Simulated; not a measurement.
# F8Hg2Sr2, a composed functional: a self-consistent calculation at fixed positions

Program: an electronic-structure code (development build), plane waves with its own PAW datasets. The cell is a known structure type with other elements put in, then strained and with its atoms displaced. It was generated, and needn't be a real material.

## Input

Lengths are in Å, energies in eV and positions fractional. Keys for the starting density, mixing and convergence are left out.

```yaml
crystal:
  lattice:
    - [-0.242745, 5.53518, 0.095208]
    - [5.267999, -0.242745, -0.07753]
    - [2.595572, 2.54436, -6.068446]
  atoms:
    - { symbol: F, position: [0.227213, 0.303697, 0.829977] }
    - { symbol: F, position: [0.057689, 0.185341, 0.34603] }
    - { symbol: F, position: [0.9589, 0.847202, 0.836066] }
    - { symbol: F, position: [0.584844, 0.472079, 0.347996] }
    - { symbol: F, position: [0.534925, 0.941553, 0.656869] }
    - { symbol: F, position: [0.669009, 0.070137, 0.160698] }
    - { symbol: F, position: [0.822956, 0.39445, 0.67092] }
    - { symbol: F, position: [0.134038, 0.764737, 0.181245] }
    - { symbol: Hg, position: [0.019969, 0.014476, 0.00294] }
    - { symbol: Hg, position: [0.761721, 0.240702, 0.497077] }
    - { symbol: Sr, position: [0.506633, 0.483014, 0.013176] }
    - { symbol: Sr, position: [0.244418, 0.740787, 0.507973] }
kpoints:
  mp_grid: { grid: [4, 4, 3], shift: [0.5, 0.5, 0.0] }
magnetization:
  spin_polarized: false
scf:
  occupations: { method: gaussian, width: 0.0676 }
  lower_state_search: "off"
hamiltonian:
  pseudopotentials: { kind: paw }
  xc: { exchange: { pbe: 0.47, rpbe: 0.53 }, correlation: pbesol }
basis:
  ecutwfc: 420
```

## Result

- Free energy: -41261.9470 eV per cell, -3438.4956 eV per atom (its zero depends on the PAW datasets)
- Energy extrapolated to zero smearing: -41261.9470 eV per cell
- Valence electrons: 116
- k-points at the start of the run: 24
- Spin: not polarised

Electrons near each atom are the smooth valence density's integral over a sphere (radii in Å: F 0.96, Hg 1.40, Sr 1.40). The spheres may overlap, only waves up to 11 Å⁻¹ are summed, and the values aren't ionic charges.

| Atom | Electrons |
|---|---|
| F 1 | 7.22 |
| F 2 | 6.94 |
| F 3 | 6.89 |
| F 4 | 6.83 |
| F 5 | 7.08 |
| F 6 | 6.77 |
| F 7 | 6.90 |
| F 8 | 6.90 |
| Hg 9 | 20.99 |
| Hg 10 | 20.96 |
| Sr 11 | 7.98 |
| Sr 12 | 8.01 |

Long-wave Fourier components of the smooth valence density, as its integral over the cell times exp(-iG·r), in electrons:

| h k l | d, Å | Re | Im |
|---|---|---|---|
| 0 0 1 | 6.073 | -1.58 | -0.64 |
| 1 0 0 | 5.084 | 16.2 | 12.0 |
| 1 0 1 | 4.963 | 13.3 | -14.5 |
| 0 1 1 | 4.866 | 13.7 | 12.4 |
| 0 1 0 | 4.775 | 15.0 | -17.4 |
| 1 -1 0 | 3.985 | -0.77 | -0.20 |
| 1 1 1 | 3.645 | 0.65 | -3.76 |
| 1 -1 -1 | 3.399 | 39.0 | -4.17 |
| 1 0 -1 | 3.315 | 12.4 | -16.3 |
| 1 -1 1 | 3.268 | 37.3 | -4.77 |
| 0 1 2 | 3.248 | 15.2 | -16.4 |
| 1 0 2 | 3.215 | 13.8 | 15.0 |
| 0 1 -1 | 3.167 | 13.1 | 11.7 |
| 1 1 0 | 3.129 | 37.1 | -0.84 |

This state isn't known to be the ground state.
